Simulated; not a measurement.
# O8Fe4, BLYP: a self-consistent calculation at fixed positions

Program: an electronic-structure code (development build), plane waves with its own PAW datasets. The cell is a known structure type with other elements put in, at an estimated volume. It was generated, and needn't be a real material.

## Input

Lengths are in Å, energies in eV and positions fractional. Keys for the starting density, mixing and convergence are left out.

```yaml
crystal:
  lattice:
    - [4.345695, 0.0, 0.0]
    - [0.0, 4.345695, 0.0]
    - [0.0, 0.0, 5.982712]
  atoms:
    - { symbol: O, position: [0.307, 0.307, 0.0] }
    - { symbol: O, position: [0.307, 0.307, 0.5] }
    - { symbol: O, position: [0.193, 0.807, 0.25] }
    - { symbol: O, position: [0.193, 0.807, 0.75] }
    - { symbol: O, position: [0.693, 0.693, 0.0] }
    - { symbol: O, position: [0.693, 0.693, 0.5] }
    - { symbol: O, position: [0.807, 0.193, 0.25] }
    - { symbol: O, position: [0.807, 0.193, 0.75] }
    - { symbol: Fe, position: [0.0, 0.0, 0.0], spin: 4.0 }
    - { symbol: Fe, position: [0.0, 0.0, 0.5], spin: 4.0 }
    - { symbol: Fe, position: [0.5, 0.5, 0.25], spin: 4.0 }
    - { symbol: Fe, position: [0.5, 0.5, 0.75], spin: 4.0 }
kpoints:
  mp_grid: { grid: [4, 4, 3], shift: [0.0, 0.0, 0.0] }
magnetization:
  spin_polarized: true
scf:
  occupations: { method: tetrahedron }
hamiltonian:
  pseudopotentials: { kind: paw }
  xc: blyp
basis:
  ecutwfc: 420
```

## Result

- Free energy: -22503.3953 eV per cell, -1875.2829 eV per atom (its zero depends on the PAW datasets)
- Valence electrons: 112
- k-points at the start of the run: 26 (the crystal's symmetry wasn't imposed)
- Spin: collinear
- Total spin moment of the cell: about 0.0 μB

Electrons near each atom are the smooth valence density's integral over a sphere (radii in Å: O 0.95, Fe 1.40). The spheres may overlap, only waves up to 11 Å⁻¹ are summed, and the values aren't ionic charges. The spin moments are the program's own, from other spheres that don't overlap.

| Atom | Electrons | Spin moment, μB |
|---|---|---|
| O 1 | 5.67 | -0.03 |
| O 2 | 5.67 | 0.03 |
| O 3 | 5.67 | 0.03 |
| O 4 | 5.67 | -0.03 |
| O 5 | 5.67 | -0.03 |
| O 6 | 5.67 | 0.03 |
| O 7 | 5.67 | 0.03 |
| O 8 | 5.67 | -0.03 |
| Fe 9 | 16.86 | -1.44 |
| Fe 10 | 16.86 | 1.44 |
| Fe 11 | 16.86 | 1.44 |
| Fe 12 | 16.86 | -1.44 |

Long-wave Fourier components of the smooth valence density, as its integral over the cell times exp(-iG·r), in electrons:

| h k l | d, Å | Re | Im |
|---|---|---|---|
| 1 1 0 | 3.073 | 49.7 | 0.00 |
| 1 -1 0 | 3.073 | 49.7 | 0.00 |
| 0 1 2 | 2.464 | 29.0 | 0.00 |
| 0 1 -2 | 2.464 | 29.0 | 0.00 |
| 1 0 2 | 2.464 | 29.0 | 0.00 |
| 1 0 -2 | 2.464 | 29.0 | 0.00 |
| 0 2 0 | 2.173 | 16.1 | 0.00 |
| 2 0 0 | 2.173 | 16.1 | 0.00 |
| 1 1 2 | 2.143 | -22.9 | -0.01 |
| 1 1 -2 | 2.143 | -22.9 | 0.01 |
| 1 -1 2 | 2.143 | 22.9 | -0.01 |
| 1 -1 -2 | 2.143 | 22.9 | 0.01 |
| 1 2 0 | 1.944 | 14.5 | 0.00 |
| 1 -2 0 | 1.944 | -14.5 | 0.00 |

This state isn't known to be the ground state.
